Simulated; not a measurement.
# IrCs5, r2SCAN: a self-consistent calculation at fixed positions

Program: an electronic-structure code (development build), plane waves with its own PAW datasets. The system is an isolated atom, molecule or cluster in a periodic box.

## Input

Lengths are in Å, energies in eV and positions fractional. Keys for the starting density, mixing and convergence are left out.

```yaml
crystal:
  lattice:
    - [12.466665, 0.0, 0.0]
    - [0.0, 11.975218, 0.0]
    - [0.0, 0.0, 11.34844]
  atoms:
    - { symbol: Ir, position: [0.499704611, 0.498921052, 0.44681555] }
    - { symbol: Cs, position: [0.699905443, 0.376373485, 0.472695493] }
    - { symbol: Cs, position: [0.598403845, 0.687589961, 0.559604518] }
    - { symbol: Cs, position: [0.402428787, 0.312410039, 0.329664542] }
    - { symbol: Cs, position: [0.300094557, 0.625343367, 0.413018562] }
    - { symbol: Cs, position: [0.429258408, 0.413270235, 0.670335458] }
kpoints:
  mp_grid: { grid: [1, 1, 1], shift: [0.0, 0.0, 0.0] }
magnetization:
  spin_polarized: false
scf:
  occupations: { method: fermi_dirac }
  lower_state_search: "off"
hamiltonian:
  pseudopotentials: { kind: paw }
  xc: r2scan
basis:
  ecutwfc: 500
```

## Result

- Free energy: -40374.3336 eV per cell, -6729.0556 eV per atom (its zero depends on the PAW datasets)
- Energy extrapolated to zero smearing: -40374.3072 eV per cell
- Valence electrons: 62
- k-points at the start of the run: 1
- Spin: not polarised

Electrons near each atom are the smooth valence density's integral over a sphere (radii in Å: Ir 1.40, Cs 1.40). The spheres may overlap, only waves up to 11 Å⁻¹ are summed, and the values aren't ionic charges.

| Atom | Electrons |
|---|---|
| Ir 1 | 16.18 |
| Cs 2 | 6.73 |
| Cs 3 | 6.74 |
| Cs 4 | 6.74 |
| Cs 5 | 6.73 |
| Cs 6 | 6.74 |

Long-wave Fourier components of the smooth valence density, as its integral over the cell times exp(-iG·r), in electrons:

| h k l | d, Å | Re | Im |
|---|---|---|---|
| 1 0 0 | 12.467 | -42.8 | -3.57 |
| 0 1 0 | 11.975 | -41.6 | -4.33 |
| 0 0 1 | 11.348 | -46.0 | -8.00 |
| 1 1 0 | 8.636 | 30.6 | 6.36 |
| 1 -1 0 | 8.636 | 29.9 | -0.91 |
| 1 0 1 | 8.392 | 26.7 | 2.95 |
| 1 0 -1 | 8.392 | 36.6 | -5.45 |
| 0 1 1 | 8.237 | 28.9 | 4.45 |
| 0 1 -1 | 8.237 | 35.5 | -5.30 |
| 1 1 1 | 6.872 | -21.5 | -4.80 |
| 1 1 -1 | 6.872 | -30.4 | 5.92 |
| 1 -1 1 | 6.872 | -22.7 | -0.47 |
| 1 -1 -1 | 6.872 | -19.0 | -0.34 |
| 2 0 0 | 6.233 | 13.5 | 5.12 |

This state isn't known to be the ground state.
